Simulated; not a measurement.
# Cl8Sm4, PBE: a self-consistent calculation at fixed positions

Program: an electronic-structure code (development build), plane waves with its own PAW datasets. The cell matches entry 1530414 of the Crystallography Open Database, at 1.046 times its volume per atom.

## Input

Lengths are in Å, energies in eV and positions fractional. Keys for the starting density, mixing and convergence are left out.

```yaml
crystal:
  lattice:
    - [9.143757, 0.0, 0.0]
    - [0.0, 7.675113, 0.0]
    - [0.0, 0.0, 4.574416]
  atoms:
    - { symbol: Cl, position: [0.832, 0.0245, 0.25] }
    - { symbol: Cl, position: [0.168, 0.9755, 0.75] }
    - { symbol: Cl, position: [0.332, 0.4755, 0.75] }
    - { symbol: Cl, position: [0.668, 0.5245, 0.25] }
    - { symbol: Cl, position: [0.4288, 0.1439, 0.25] }
    - { symbol: Cl, position: [0.5712, 0.8561, 0.75] }
    - { symbol: Cl, position: [0.9288, 0.3561, 0.75] }
    - { symbol: Cl, position: [0.0712, 0.6439, 0.25] }
    - { symbol: Sm, position: [0.11607, 0.24978, 0.25] }
    - { symbol: Sm, position: [0.88393, 0.75022, 0.75] }
    - { symbol: Sm, position: [0.61607, 0.25022, 0.75] }
    - { symbol: Sm, position: [0.38393, 0.74978, 0.25] }
kpoints:
  mp_grid: { grid: [2, 3, 4], shift: [0.0, 0.5, 0.5] }
magnetization:
  spin_polarized: false
scf:
  occupations: { method: fermi_dirac }
  lower_state_search: "off"
hamiltonian:
  pseudopotentials: { kind: paw }
  xc: pbe
basis:
  ecutwfc: 420
```

## Result

- Free energy: -41621.6918 eV per cell, -3468.4743 eV per atom (its zero depends on the PAW datasets)
- Energy extrapolated to zero smearing: -41619.9232 eV per cell
- Valence electrons: 120
- k-points at the start of the run: 8
- Spin: not polarised

Electrons near each atom are the smooth valence density's integral over a sphere (radii in Å: Cl 1.28, Sm 1.40). The spheres may overlap, only waves up to 11 Å⁻¹ are summed, and the values aren't ionic charges.

| Atom | Electrons |
|---|---|
| Cl 1 | 6.20 |
| Cl 2 | 6.20 |
| Cl 3 | 6.20 |
| Cl 4 | 6.20 |
| Cl 5 | 6.25 |
| Cl 6 | 6.25 |
| Cl 7 | 6.25 |
| Cl 8 | 6.25 |
| Sm 9 | 13.66 |
| Sm 10 | 13.66 |
| Sm 11 | 13.66 |
| Sm 12 | 13.66 |

Long-wave Fourier components of the smooth valence density, as its integral over the cell times exp(-iG·r), in electrons:

| h k l | d, Å | Re | Im |
|---|---|---|---|
| 1 1 0 | 5.879 | -1.60 | 0.00 |
| 1 -1 0 | 5.879 | -1.60 | 0.00 |
| 2 0 0 | 4.572 | 7.68 | 0.00 |
| 1 0 1 | 4.091 | -20.9 | 0.00 |
| 1 0 -1 | 4.091 | 20.9 | 0.00 |
| 2 1 0 | 3.928 | -28.7 | 0.00 |
| 2 -1 0 | 3.928 | 28.7 | 0.00 |
| 0 2 0 | 3.838 | -29.1 | 0.00 |
| 1 1 1 | 3.610 | -19.3 | 0.00 |
| 1 1 -1 | 3.610 | 19.3 | 0.00 |
| 1 -1 1 | 3.610 | 19.3 | 0.00 |
| 1 -1 -1 | 3.610 | -19.3 | 0.00 |
| 1 2 0 | 3.538 | -2.88 | 0.00 |
| 1 -2 0 | 3.538 | 2.88 | 0.00 |

This state isn't known to be the ground state.
